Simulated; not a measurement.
# SnPd2YbMnPtSb, r2SCAN: a self-consistent calculation at fixed positions

Program: an electronic-structure code (development build), plane waves with its own PAW datasets. The cell is a stack of two films. It was generated, and needn't be a real material.

## Input

Lengths are in Å, energies in eV and positions fractional. Keys for the starting density, mixing and convergence are left out.

```yaml
crystal:
  lattice:
    - [4.535205, 0.067658, -0.08977]
    - [2.209009, -3.984846, -0.067132]
    - [-0.16198, 0.046351, 8.627334]
  atoms:
    - { symbol: Sn, position: [0.57566, 0.816996, 0.083989] }
    - { symbol: Pd, position: [0.918297, 0.069816, 0.182158], spin: 1.0 }
    - { symbol: Pd, position: [0.569758, 0.788472, 0.434682], spin: -1.0 }
    - { symbol: Yb, position: [0.188643, 0.485075, 0.324479], spin: 1.0 }
    - { symbol: Mn, position: [0.477805, 0.180853, 0.893987], spin: -4.5 }
    - { symbol: Pt, position: [0.46061, 0.196741, 0.583957] }
    - { symbol: Sb, position: [0.144658, 0.905239, 0.782218] }
kpoints:
  mp_grid: { grid: [5, 5, 2], shift: [0.5, 0.0, 0.5] }
magnetization:
  spin_polarized: true
scf:
  occupations: { method: fermi_dirac }
hamiltonian:
  pseudopotentials: { kind: paw }
  xc: r2scan
basis:
  ecutwfc: 500
```

## Result

- Free energy: -56753.2924 eV per cell, -8107.6132 eV per atom (its zero depends on the PAW datasets)
- Energy extrapolated to zero smearing: -56753.1943 eV per cell
- Valence electrons: 122
- k-points at the start of the run: 25
- Spin: collinear
- Total spin moment of the cell: about -3.1 μB

Electrons near each atom are the smooth valence density's integral over a sphere (radii in Å: Sn 1.40, Pd 1.40, Yb 1.40, Mn 1.40, Pt 1.40, Sb 1.40). The spheres may overlap, only waves up to 11 Å⁻¹ are summed, and the values aren't ionic charges. The spin moments are the program's own, from other spheres that don't overlap.

| Atom | Electrons | Spin moment, μB |
|---|---|---|
| Sn 1 | 12.56 | 0.03 |
| Pd 2 | 17.42 | 0.01 |
| Pd 3 | 17.81 | 0.03 |
| Yb 4 | 22.24 | 0.40 |
| Mn 5 | 14.42 | -3.48 |
| Pt 6 | 17.37 | 0.02 |
| Sb 7 | 13.04 | 0.08 |

Long-wave Fourier components of the smooth valence density, as its integral over the cell times exp(-iG·r), in electrons:

| h k l | d, Å | Re | Im |
|---|---|---|---|
| 0 0 1 | 8.622 | -8.25 | -18.1 |
| 0 0 2 | 4.311 | -6.59 | 10.5 |
| 0 1 0 | 4.017 | 19.8 | -2.48 |
| 1 0 0 | 3.998 | -20.4 | -13.6 |
| 1 1 0 | 3.897 | -14.9 | 18.4 |
| 1 0 -1 | 3.667 | 2.61 | 23.4 |
| 0 1 -1 | 3.658 | 5.85 | -17.8 |
| 0 1 1 | 3.625 | 25.2 | 12.7 |
| 1 1 -1 | 3.605 | 13.5 | -9.19 |
| 1 0 1 | 3.588 | 14.1 | -5.93 |
| 1 1 1 | 3.500 | 13.4 | -0.15 |
| 1 0 -2 | 2.974 | -51.5 | 17.9 |
| 0 1 -2 | 2.956 | 8.47 | 21.2 |
| 1 1 -2 | 2.949 | -14.7 | 2.83 |

This state isn't known to be the ground state.
